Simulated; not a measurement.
# Ge2Ag2La2, PBE with spin-orbit coupling: a self-consistent calculation at fixed positions

Program: an electronic-structure code (development build), plane waves with its own PAW datasets. The cell is a known structure type with other elements put in, at an estimated volume, with no exact symmetry. It was generated, and needn't be a real material.

## Input

Lengths are in Å, energies in eV and positions fractional. Keys for the starting density, mixing and convergence are left out.

```yaml
crystal:
  lattice:
    - [2.28069723, 3.96085463, 0.00044442]
    - [-2.27598814, 3.95813592, 0.00182786]
    - [-0.00239567, 0.00227328, 7.926]
  atoms:
    - { symbol: Ge, position: [0.34108, 0.371945, 0.462892] }
    - { symbol: Ge, position: [0.68031, 0.627638, 0.93041] }
    - { symbol: Ag, position: [0.343856, 0.337552, 0.988518] }
    - { symbol: Ag, position: [0.708124, 0.650476, 0.522866] }
    - { symbol: La, position: [0.986373, 0.998262, 0.234317] }
    - { symbol: La, position: [0.924673, 0.996799, 0.751512] }
kpoints:
  mp_grid: { grid: [5, 5, 3], shift: [0.0, 0.5, 0.5] }
magnetization:
  noncollinear: true
  spin_orbit: true
scf:
  occupations: { method: gaussian, width: 0.0876 }
hamiltonian:
  pseudopotentials: { kind: paw_fr }
  xc: pbe
basis:
  ecutwfc: 420
```

## Result

- Free energy: -36289.8131 eV per cell, -6048.3022 eV per atom (its zero depends on the PAW datasets)
- Energy extrapolated to zero smearing: -36289.8125 eV per cell
- Valence electrons: 88
- k-points at the start of the run: 38
- Spin: spinor wavefunctions, with every site's spin moment under 0.01 μB

Electrons near each atom are the smooth valence density's integral over a sphere (radii in Å: Ge 1.40, Ag 1.40, La 1.40). The spheres may overlap, only waves up to 11 Å⁻¹ are summed, and the values aren't ionic charges.

| Atom | Electrons |
|---|---|
| Ge 1 | 12.96 |
| Ge 2 | 13.06 |
| Ag 3 | 18.23 |
| Ag 4 | 18.21 |
| La 5 | 8.16 |
| La 6 | 8.30 |

Long-wave Fourier components of the smooth valence density, as the integral over the cell of the density times exp(-iG·r), in electrons:

| h k l | d, Å | Re | Im |
|---|---|---|---|
| 0 0 1 | 7.926 | 0.23 | 6.44 |
| 0 0 2 | 3.963 | 34.4 | 10.5 |
| 1 1 0 | 3.959 | -11.1 | 5.82 |
| 1 0 0 | 3.951 | -11.9 | 5.95 |
| 0 1 0 | 3.947 | -20.2 | -0.47 |
| 1 1 1 | 3.543 | 7.78 | 1.25 |
| 1 1 -1 | 3.541 | -2.92 | 7.82 |
| 1 0 -1 | 3.537 | 7.09 | -5.47 |
| 1 0 1 | 3.536 | -11.3 | -9.67 |
| 0 1 1 | 3.535 | -4.02 | -11.9 |
| 0 1 -1 | 3.532 | 7.69 | -5.79 |
| 1 1 2 | 2.802 | -24.3 | -0.35 |
| 1 1 -2 | 2.800 | -21.1 | 5.10 |
| 1 0 -2 | 2.799 | -24.8 | 3.81 |

This state isn't known to be the ground state.
